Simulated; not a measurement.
# VC6Cs2Ag, r2SCAN: a self-consistent calculation at fixed positions

Program: an electronic-structure code (development build), plane waves with its own PAW datasets. The cell is a known structure type with other elements put in, at an estimated volume. It was generated, and needn't be a real material.

## Input

Lengths are in Å, energies in eV and positions fractional. Keys for the starting density, mixing and convergence are left out.

```yaml
crystal:
  lattice:
    - [0.0, 4.37022, 4.37022]
    - [4.37022, 0.0, 4.37022]
    - [4.37022, 4.37022, 0.0]
  atoms:
    - { symbol: V, position: [0.0, 0.0, 0.0] }
    - { symbol: C, position: [0.79, 0.21, 0.21] }
    - { symbol: C, position: [0.21, 0.79, 0.21] }
    - { symbol: C, position: [0.21, 0.79, 0.79] }
    - { symbol: C, position: [0.79, 0.21, 0.79] }
    - { symbol: C, position: [0.21, 0.21, 0.79] }
    - { symbol: C, position: [0.79, 0.79, 0.21] }
    - { symbol: Cs, position: [0.25, 0.25, 0.25] }
    - { symbol: Cs, position: [0.75, 0.75, 0.75] }
    - { symbol: Ag, position: [0.5, 0.5, 0.5] }
kpoints:
  mp_grid: { grid: [4, 4, 4], shift: [0.0, 0.0, 0.0] }
magnetization:
  spin_polarized: false
scf:
  occupations: { method: gaussian, width: 0.0133 }
  lower_state_search: "off"
hamiltonian:
  pseudopotentials: { kind: paw }
  xc: r2scan
basis:
  ecutwfc: 500
```

## Result

- Free energy: -23379.0900 eV per cell, -2337.9090 eV per atom (its zero depends on the PAW datasets)
- Energy extrapolated to zero smearing: -23379.0896 eV per cell
- Valence electrons: 74
- k-points at the start of the run: 8
- Spin: not polarised

Electrons near each atom are the smooth valence density's integral over a sphere (radii in Å: V 1.40, C 1.06, Cs 1.40, Ag 1.40). The spheres may overlap, only waves up to 11 Å⁻¹ are summed, and the values aren't ionic charges.

| Atom | Electrons |
|---|---|
| V 1 | 14.77 |
| C 2 | 3.39 |
| C 3 | 3.39 |
| C 4 | 3.39 |
| C 5 | 3.39 |
| C 6 | 3.39 |
| C 7 | 3.39 |
| Cs 8 | 6.75 |
| Cs 9 | 6.75 |
| Ag 10 | 17.91 |

Long-wave Fourier components of the smooth valence density, as its integral over the cell times exp(-iG·r), in electrons:

| h k l | d, Å | Re | Im |
|---|---|---|---|
| 0 0 1 | 5.046 | -0.47 | 0.00 |
| 0 1 0 | 5.046 | -0.47 | 0.00 |
| 1 0 0 | 5.046 | -0.47 | 0.00 |
| 1 1 1 | 5.046 | -0.47 | 0.00 |
| 0 1 1 | 4.370 | 22.3 | 0.00 |
| 1 0 1 | 4.370 | 22.3 | 0.00 |
| 1 1 0 | 4.370 | 22.3 | 0.00 |
| 0 1 -1 | 3.090 | 24.3 | 0.00 |
| 1 0 -1 | 3.090 | 24.3 | 0.00 |
| 1 1 2 | 3.090 | 24.3 | 0.00 |
| 1 2 1 | 3.090 | 24.3 | 0.00 |
| 1 -1 0 | 3.090 | 24.3 | 0.00 |
| 2 1 1 | 3.090 | 24.3 | 0.00 |
| 0 1 2 | 2.635 | -4.49 | 0.00 |

This state isn't known to be the ground state.
